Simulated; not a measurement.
# Cl8Nb2, r2SCAN: a self-consistent calculation at fixed positions

Program: an electronic-structure code (development build), plane waves with its own PAW datasets. The cell is a crystal's, with a point defect. It was generated, and needn't be a real material. It carries a charge of +1 e.

## Input

Lengths are in Å, energies in eV and positions fractional. Keys for the starting density, mixing and convergence are left out.

```yaml
crystal:
  lattice:
    - [-4.078482, 4.081333, 3.594367]
    - [4.067746, -4.07462, 3.574532]
    - [4.058461, 4.054599, -3.586736]
  atoms:
    - { symbol: Cl, position: [0.406953, 0.821175, 0.558841] }
    - { symbol: Cl, position: [0.797687, 0.741431, 0.445485] }
    - { symbol: Nb, position: [0.782195, 0.832131, 0.930932] }
    - { symbol: Cl, position: [0.794017, 0.355489, 0.065578] }
    - { symbol: Cl, position: [0.605937, 0.215342, 0.441022] }
    - { symbol: Cl, position: [0.154673, 0.584316, 0.891212] }
    - { symbol: Cl, position: [0.242609, 0.174434, 0.045933] }
    - { symbol: Cl, position: [0.210479, 0.292738, 0.574589] }
    - { symbol: Cl, position: [0.915331, 0.181814, 0.784022] }
    - { symbol: Nb, position: [0.112067, 0.828775, 0.218975] }
kpoints:
  mp_grid: { grid: [4, 4, 3], shift: [0.0, 0.5, 0.5] }
magnetization:
  spin_polarized: false
scf:
  occupations: { method: fermi_dirac, width: 0.0408 }
  lower_state_search: "off"
hamiltonian:
  pseudopotentials: { kind: paw }
  xc: r2scan
total_charge: 1
basis:
  ecutwfc: 500
```

## Result

- Free energy: -17800.7846 eV per cell, -1780.0785 eV per atom (its zero depends on the PAW datasets)
- Energy extrapolated to zero smearing: -17800.7602 eV per cell
- Valence electrons: 81
- k-points at the start of the run: 24
- Spin: not polarised

Electrons near each atom are the smooth valence density's integral over a sphere (radii in Å: Cl 1.28, Nb 1.40). The spheres may overlap, only waves up to 11 Å⁻¹ are summed, and the values aren't ionic charges.

| Atom | Electrons |
|---|---|
| Cl 1 | 6.13 |
| Cl 2 | 6.03 |
| Nb 3 | 10.87 |
| Cl 4 | 6.09 |
| Cl 5 | 6.04 |
| Cl 6 | 6.20 |
| Cl 7 | 6.08 |
| Cl 8 | 6.07 |
| Cl 9 | 6.12 |
| Nb 10 | 10.93 |

Long-wave Fourier components of the smooth valence density, as the integral over the cell of the density times exp(-iG·r), in electrons:

| h k l | d, Å | Re | Im |
|---|---|---|---|
| 1 -1 0 | 5.764 | 2.77 | -3.39 |
| 0 0 1 | 5.735 | 6.17 | 0.01 |
| 1 0 -1 | 5.384 | 17.3 | 4.50 |
| 1 0 0 | 5.384 | 13.4 | 1.39 |
| 0 1 -1 | 5.374 | -5.76 | 4.67 |
| 0 1 0 | 5.368 | 8.18 | 5.77 |
| 1 -1 1 | 4.068 | -16.8 | 2.09 |
| 1 -1 -1 | 4.063 | 23.0 | -3.17 |
| 1 1 -1 | 3.584 | -0.56 | 9.72 |
| 2 -1 0 | 3.253 | 2.83 | 2.54 |
| 2 -1 -1 | 3.252 | -2.31 | -1.49 |
| 1 -2 1 | 3.245 | 6.67 | 1.20 |
| 1 -2 0 | 3.243 | 2.95 | -5.34 |
| 1 0 -2 | 3.239 | 4.12 | 5.09 |

This state isn't known to be the ground state.
